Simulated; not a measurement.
# Pt3O7BrBa2, r2SCAN: a self-consistent calculation at fixed positions

Program: an electronic-structure code (development build), plane waves with its own PAW datasets. The cell is a known structure type with other elements put in, at an estimated volume. It was generated, and needn't be a real material.

## Input

Lengths are in Å, energies in eV and positions fractional. Keys for the starting density, mixing and convergence are left out.

```yaml
crystal:
  lattice:
    - [3.953182, 0.0, 0.0]
    - [0.0, 4.010683, 0.0]
    - [0.0, 0.0, 12.048478]
  atoms:
    - { symbol: Pt, position: [0.0, 0.0, 0.0] }
    - { symbol: O, position: [0.0, 0.5, 0.0] }
    - { symbol: Br, position: [0.5, 0.5, 0.5] }
    - { symbol: O, position: [0.5, 0.0, 0.361] }
    - { symbol: O, position: [0.5, 0.0, 0.639] }
    - { symbol: O, position: [0.0, 0.5, 0.357] }
    - { symbol: O, position: [0.0, 0.5, 0.643] }
    - { symbol: Pt, position: [0.0, 0.0, 0.35] }
    - { symbol: Pt, position: [0.0, 0.0, 0.65] }
    - { symbol: O, position: [0.0, 0.0, 0.166] }
    - { symbol: O, position: [0.0, 0.0, 0.834] }
    - { symbol: Ba, position: [0.5, 0.5, 0.1824] }
    - { symbol: Ba, position: [0.5, 0.5, 0.8176] }
kpoints:
  mp_grid: { grid: [5, 5, 2], shift: [0.0, 0.5, 0.0] }
magnetization:
  spin_polarized: false
scf:
  occupations: { method: fermi_dirac, width: 0.0173 }
  lower_state_search: "off"
hamiltonian:
  pseudopotentials: { kind: paw }
  xc: r2scan
basis:
  ecutwfc: 500
```

## Result

- Free energy: -56304.9110 eV per cell, -4331.1470 eV per atom (its zero depends on the PAW datasets)
- Energy extrapolated to zero smearing: -56304.9014 eV per cell
- Valence electrons: 123
- k-points at the start of the run: 18
- Spin: not polarised

Electrons near each atom are the smooth valence density's integral over a sphere (radii in Å: Pt 1.40, O 0.95, Br 1.40, Ba 1.40). The spheres may overlap, only waves up to 11 Å⁻¹ are summed, and the values aren't ionic charges.

| Atom | Electrons |
|---|---|
| Pt 1 | 17.28 |
| O 2 | 5.69 |
| Br 3 | 5.86 |
| O 4 | 5.66 |
| O 5 | 5.66 |
| O 6 | 5.65 |
| O 7 | 5.65 |
| Pt 8 | 17.23 |
| Pt 9 | 17.23 |
| O 10 | 5.68 |
| O 11 | 5.68 |
| Ba 12 | 7.38 |
| Ba 13 | 7.38 |

Long-wave Fourier components of the smooth valence density, as its integral over the cell times exp(-iG·r), in electrons:

| h k l | d, Å | Re | Im |
|---|---|---|---|
| 0 0 1 | 12.049 | -5.15 | 0.00 |
| 0 0 2 | 6.024 | -2.47 | 0.00 |
| 0 0 3 | 4.016 | 36.8 | 0.00 |
| 0 1 0 | 4.011 | 30.3 | 0.00 |
| 1 0 0 | 3.953 | 40.3 | 0.00 |
| 0 1 1 | 3.805 | -2.32 | 0.00 |
| 0 1 -1 | 3.805 | -2.32 | 0.00 |
| 1 0 1 | 3.756 | 8.01 | 0.00 |
| 1 0 -1 | 3.756 | 8.01 | 0.00 |
| 0 1 2 | 3.338 | -2.34 | 0.00 |
| 0 1 -2 | 3.338 | -2.34 | 0.00 |
| 1 0 2 | 3.305 | 6.00 | 0.00 |
| 1 0 -2 | 3.305 | 6.00 | 0.00 |
| 0 0 4 | 3.012 | -20.8 | 0.00 |

This state isn't known to be the ground state.
